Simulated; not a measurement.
# Co4Ga12, r2SCAN: a self-consistent calculation at fixed positions

Program: an electronic-structure code (development build), plane waves with its own PAW datasets. The cell is disordered. It was generated, and needn't be a real material.

## Input

Lengths are in Å, energies in eV and positions fractional. Keys for the starting density, mixing and convergence are left out.

```yaml
crystal:
  lattice:
    - [6.311463, -0.125072, 0.622928]
    - [-0.439299, 6.096682, -1.511325]
    - [0.33831, 0.009162, 6.904007]
  atoms:
    - { symbol: Co, position: [0.158071, 0.841427, 0.285851] }
    - { symbol: Co, position: [0.042249, 0.484683, 0.404145] }
    - { symbol: Co, position: [0.919072, 0.104724, 0.209727] }
    - { symbol: Co, position: [0.357894, 0.354443, 0.598882] }
    - { symbol: Ga, position: [0.282872, 0.035351, 0.996505] }
    - { symbol: Ga, position: [0.740418, 0.435838, 0.680695] }
    - { symbol: Ga, position: [0.529731, 0.031556, 0.344404] }
    - { symbol: Ga, position: [0.081125, 0.4179, 0.910917] }
    - { symbol: Ga, position: [0.481093, 0.639113, 0.968925] }
    - { symbol: Ga, position: [0.182435, 0.825183, 0.655268] }
    - { symbol: Ga, position: [0.751437, 0.438253, 0.165799] }
    - { symbol: Ga, position: [0.994328, 0.132927, 0.586171] }
    - { symbol: Ga, position: [0.667943, 0.128889, 0.865998] }
    - { symbol: Ga, position: [0.88434, 0.759651, 0.932804] }
    - { symbol: Ga, position: [0.437131, 0.624389, 0.365961] }
    - { symbol: Ga, position: [0.732884, 0.795831, 0.5776] }
kpoints:
  mp_grid: { grid: [3, 3, 3], shift: [0.0, 0.0, 0.0] }
magnetization:
  spin_polarized: false
scf:
  occupations: { method: fermi_dirac }
  lower_state_search: "off"
hamiltonian:
  pseudopotentials: { kind: paw }
  xc: r2scan
basis:
  ecutwfc: 500
```

## Result

- Free energy: -66003.9766 eV per cell, -4125.2485 eV per atom (its zero depends on the PAW datasets)
- Energy extrapolated to zero smearing: -66003.7604 eV per cell
- Valence electrons: 224
- k-points at the start of the run: 14
- Spin: not polarised

Electrons near each atom are the smooth valence density's integral over a sphere (radii in Å: Co 1.39, Ga 1.40). The spheres may overlap, only waves up to 11 Å⁻¹ are summed, and the values aren't ionic charges.

| Atom | Electrons |
|---|---|
| Co 1 | 16.59 |
| Co 2 | 16.58 |
| Co 3 | 16.60 |
| Co 4 | 16.46 |
| Ga 5 | 12.05 |
| Ga 6 | 12.34 |
| Ga 7 | 11.99 |
| Ga 8 | 12.08 |
| Ga 9 | 11.95 |
| Ga 10 | 12.17 |
| Ga 11 | 12.16 |
| Ga 12 | 12.33 |
| Ga 13 | 12.18 |
| Ga 14 | 12.22 |
| Ga 15 | 12.32 |
| Ga 16 | 12.13 |

Long-wave Fourier components of the smooth valence density, as its integral over the cell times exp(-iG·r), in electrons:

| h k l | d, Å | Re | Im |
|---|---|---|---|
| 0 0 1 | 6.655 | -14.2 | -4.77 |
| 1 0 0 | 6.255 | 19.2 | -0.03 |
| 0 1 0 | 6.090 | -3.67 | 3.28 |
| 0 1 -1 | 5.115 | 0.98 | 10.4 |
| 1 0 1 | 4.869 | -7.89 | 4.78 |
| 1 -1 0 | 4.549 | -5.86 | 1.12 |
| 1 -1 1 | 4.318 | 1.73 | 8.55 |
| 1 0 -1 | 4.299 | 4.63 | 19.0 |
| 1 1 0 | 4.199 | 16.6 | -9.56 |
| 0 1 1 | 4.054 | 15.8 | -10.5 |
| 1 1 -1 | 3.678 | 14.7 | 5.06 |
| 1 1 1 | 3.437 | -12.2 | -27.0 |
| 1 -1 -1 | 3.367 | -10.4 | -26.2 |
| 0 0 2 | 3.328 | 4.10 | 6.03 |

This state isn't known to be the ground state.
